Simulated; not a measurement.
# Ca2H2Cl2, PBE: a self-consistent calculation at fixed positions

Program: an electronic-structure code (development build), plane waves with its own PAW datasets. The cell is a known structure type with other elements put in, at an estimated volume. It was generated, and needn't be a real material.

## Input

Lengths are in Å, energies in eV and positions fractional. Keys for the starting density, mixing and convergence are left out.

```yaml
crystal:
  lattice:
    - [3.740129, 0.0, 0.0]
    - [0.0, 3.740129, 0.0]
    - [0.0, 0.0, 7.669299]
  atoms:
    - { symbol: Ca, position: [0.0, 0.5, 0.14] }
    - { symbol: Ca, position: [0.5, 0.0, 0.86] }
    - { symbol: H, position: [0.0, 0.0, 0.0] }
    - { symbol: H, position: [0.5, 0.5, 0.0] }
    - { symbol: Cl, position: [0.0, 0.5, 0.67] }
    - { symbol: Cl, position: [0.5, 0.0, 0.33] }
kpoints:
  mp_grid: { grid: [5, 5, 3], shift: [0.5, 0.5, 0.0] }
magnetization:
  spin_polarized: false
scf:
  occupations: { method: cold, width: 0.0411 }
  lower_state_search: "off"
hamiltonian:
  pseudopotentials: { kind: paw }
  xc: pbe
basis:
  ecutwfc: 420
```

## Result

- Free energy: -5832.9439 eV per cell, -972.1573 eV per atom (its zero depends on the PAW datasets)
- Energy extrapolated to zero smearing: -5832.9439 eV per cell
- Valence electrons: 36
- k-points at the start of the run: 12
- Spin: not polarised

Electrons near each atom are the smooth valence density's integral over a sphere (radii in Å: Ca 1.40, H 0.66, Cl 1.28). The spheres may overlap, only waves up to 11 Å⁻¹ are summed, and the values aren't ionic charges.

| Atom | Electrons |
|---|---|
| Ca 1 | 8.49 |
| Ca 2 | 8.49 |
| H 3 | 0.72 |
| H 4 | 0.72 |
| Cl 5 | 6.20 |
| Cl 6 | 6.20 |

Long-wave Fourier components of the smooth valence density, as its integral over the cell times exp(-iG·r), in electrons:

| h k l | d, Å | Re | Im |
|---|---|---|---|
| 0 0 1 | 7.669 | 7.09 | 0.00 |
| 0 0 2 | 3.835 | -5.61 | 0.00 |
| 0 1 1 | 3.362 | 0.00 | 2.19 |
| 0 1 -1 | 3.362 | 0.00 | -2.19 |
| 1 0 1 | 3.362 | 0.00 | -2.19 |
| 1 0 -1 | 3.362 | 0.00 | 2.19 |
| 0 1 2 | 2.678 | 0.00 | 15.0 |
| 0 1 -2 | 2.678 | 0.00 | -15.0 |
| 1 0 2 | 2.678 | 0.00 | -15.0 |
| 1 0 -2 | 2.678 | 0.00 | 15.0 |
| 1 1 0 | 2.645 | -14.2 | 0.00 |
| 1 -1 0 | 2.645 | -14.2 | 0.00 |
| 0 0 3 | 2.556 | -1.86 | 0.00 |
| 1 1 1 | 2.500 | -2.24 | 0.00 |

This state isn't known to be the ground state.
